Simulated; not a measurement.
# Ca16O16, r2SCAN +U: a self-consistent calculation at fixed positions

Program: an electronic-structure code (development build), plane waves with its own PAW datasets. The cell is a crystal's, with a point defect. It was generated, and needn't be a real material.

## Input

Lengths are in Å, energies in eV and positions fractional. Keys for the starting density, mixing and convergence are left out.

```yaml
crystal:
  lattice:
    - [-4.77807957, 4.77807957, 4.77807957]
    - [4.77807957, -4.77807957, 4.77807957]
    - [4.77807957, 4.77807957, -4.77807957]
  atoms:
    - { symbol: Ca, position: [0.988010396, 0.988010396, 0.0] }
    - { symbol: Ca, position: [0.988010396, 0.25, 0.738010396] }
    - { symbol: Ca, position: [0.0, 0.5, 0.5] }
    - { symbol: Ca, position: [0.0, 0.75, 0.25] }
    - { symbol: Ca, position: [0.25, 0.988010396, 0.738010396] }
    - { symbol: Ca, position: [0.25, 0.25, 0.5] }
    - { symbol: Ca, position: [0.25, 0.511989604, 0.261989604] }
    - { symbol: Ca, position: [0.25, 0.75, 0.0] }
    - { symbol: Ca, position: [0.5, 0.0, 0.5] }
    - { symbol: Ca, position: [0.511989604, 0.25, 0.261989604] }
    - { symbol: Ca, position: [0.511989604, 0.511989604, 0.0] }
    - { symbol: Ca, position: [0.5, 0.75, 0.75] }
    - { symbol: Ca, position: [0.75, 0.0, 0.25] }
    - { symbol: Ca, position: [0.75, 0.25, 0.0] }
    - { symbol: Ca, position: [0.75, 0.5, 0.75] }
    - { symbol: Ca, position: [0.75, 0.75, 0.5] }
    - { symbol: O, position: [0.5, 0.5, 0.5] }
    - { symbol: O, position: [0.5, 0.75, 0.25] }
    - { symbol: O, position: [0.5, 0.0, 0.0] }
    - { symbol: O, position: [0.5, 0.25, 0.75] }
    - { symbol: O, position: [0.75, 0.5, 0.25] }
    - { symbol: O, position: [0.75, 0.75, 0.0] }
    - { symbol: O, position: [0.75, 0.0, 0.75] }
    - { symbol: O, position: [0.75, 0.25, 0.5] }
    - { symbol: O, position: [0.0, 0.5, 0.0] }
    - { symbol: O, position: [0.0, 0.75, 0.75] }
    - { symbol: O, position: [0.0, 0.0, 0.5] }
    - { symbol: O, position: [0.0, 0.25, 0.25] }
    - { symbol: O, position: [0.25, 0.5, 0.75] }
    - { symbol: O, position: [0.25, 0.75, 0.5] }
    - { symbol: O, position: [0.25, 0.0, 0.25] }
    - { symbol: O, position: [0.25, 0.25, 0.0], spin: 1.0 }
kpoints:
  mp_grid: { grid: [3, 3, 3], shift: [0.5, 0.5, 0.5] }
magnetization:
  spin_polarized: true
scf:
  occupations: { method: fermi_dirac, width: 0.0356 }
hamiltonian:
  pseudopotentials: { kind: paw }
  xc: r2scan
  hubbard:
    projectors: all-electron-ortho-atomic
    sites: [{ species: O, l: p, u_eff: 6.96 }]
basis:
  ecutwfc: 500
total_charge: 1
```

## Result

- Free energy: -38289.2714 eV per cell, -1196.5397 eV per atom (its zero depends on the PAW datasets)
- Energy extrapolated to zero smearing: -38289.2714 eV per cell
- Valence electrons: 255
- k-points at the start of the run: 14 (the crystal's symmetry wasn't imposed)
- Spin: collinear

Electrons near each atom are the smooth valence density's integral over a sphere (radii in Å: Ca 1.40, O 0.95). The spheres may overlap, only waves up to 11 Å⁻¹ are summed, and the values aren't ionic charges. The spin moments are the program's own, from other spheres that don't overlap.

| Atom | Electrons | Spin moment, μB |
|---|---|---|
| Ca 1 | 8.59 | 0.01 |
| Ca 2 | 8.60 | 0.00 |
| Ca 3 | 8.59 | 0.00 |
| Ca 4 | 8.60 | 0.00 |
| Ca 5 | 8.60 | 0.00 |
| Ca 6 | 8.59 | 0.00 |
| Ca 7 | 8.60 | 0.00 |
| Ca 8 | 8.59 | 0.00 |
| Ca 9 | 8.59 | 0.00 |
| Ca 10 | 8.60 | 0.00 |
| Ca 11 | 8.59 | 0.01 |
| Ca 12 | 8.60 | 0.00 |
| Ca 13 | 8.60 | 0.00 |
| Ca 14 | 8.59 | 0.00 |
| Ca 15 | 8.60 | 0.00 |
| Ca 16 | 8.59 | 0.00 |
| O 17 | 5.79 | 0.00 |
| O 18 | 5.79 | 0.00 |
| O 19 | 5.79 | 0.00 |
| O 20 | 5.79 | 0.00 |
| O 21 | 5.79 | 0.00 |
| O 22 | 5.82 | 0.01 |
| O 23 | 5.79 | 0.00 |
| O 24 | 5.82 | 0.00 |
| O 25 | 5.79 | 0.00 |
| O 26 | 5.79 | 0.00 |
| O 27 | 5.79 | 0.00 |
| O 28 | 5.79 | 0.00 |
| O 29 | 5.79 | 0.00 |
| O 30 | 5.82 | 0.00 |
| O 31 | 5.79 | 0.00 |
| O 32 | 5.49 | 0.89 |

Long-wave Fourier components of the smooth valence density, as its integral over the cell times exp(-iG·r), in electrons:

| h k l | d, Å | Re | Im |
|---|---|---|---|
| 0 0 1 | 6.757 | -2.88 | 0.00 |
| 0 1 0 | 6.757 | 0.00 | 2.84 |
| 0 1 -1 | 6.757 | 0.00 | 2.84 |
| 1 0 0 | 6.757 | 0.00 | 2.84 |
| 1 0 -1 | 6.757 | 0.00 | 2.84 |
| 1 -1 0 | 6.757 | -2.88 | 0.00 |
| 1 1 -1 | 4.778 | 0.19 | 0.00 |
| 1 -1 1 | 4.778 | -0.36 | 0.00 |
| 1 -1 -1 | 4.778 | -0.36 | 0.00 |
| 0 1 1 | 3.901 | 0.00 | 2.25 |
| 0 1 -2 | 3.901 | 0.00 | 2.25 |
| 0 2 -1 | 3.901 | 2.17 | 0.00 |
| 1 0 1 | 3.901 | 0.00 | 2.25 |
| 1 0 -2 | 3.901 | 0.00 | 2.25 |

This state isn't known to be the ground state.
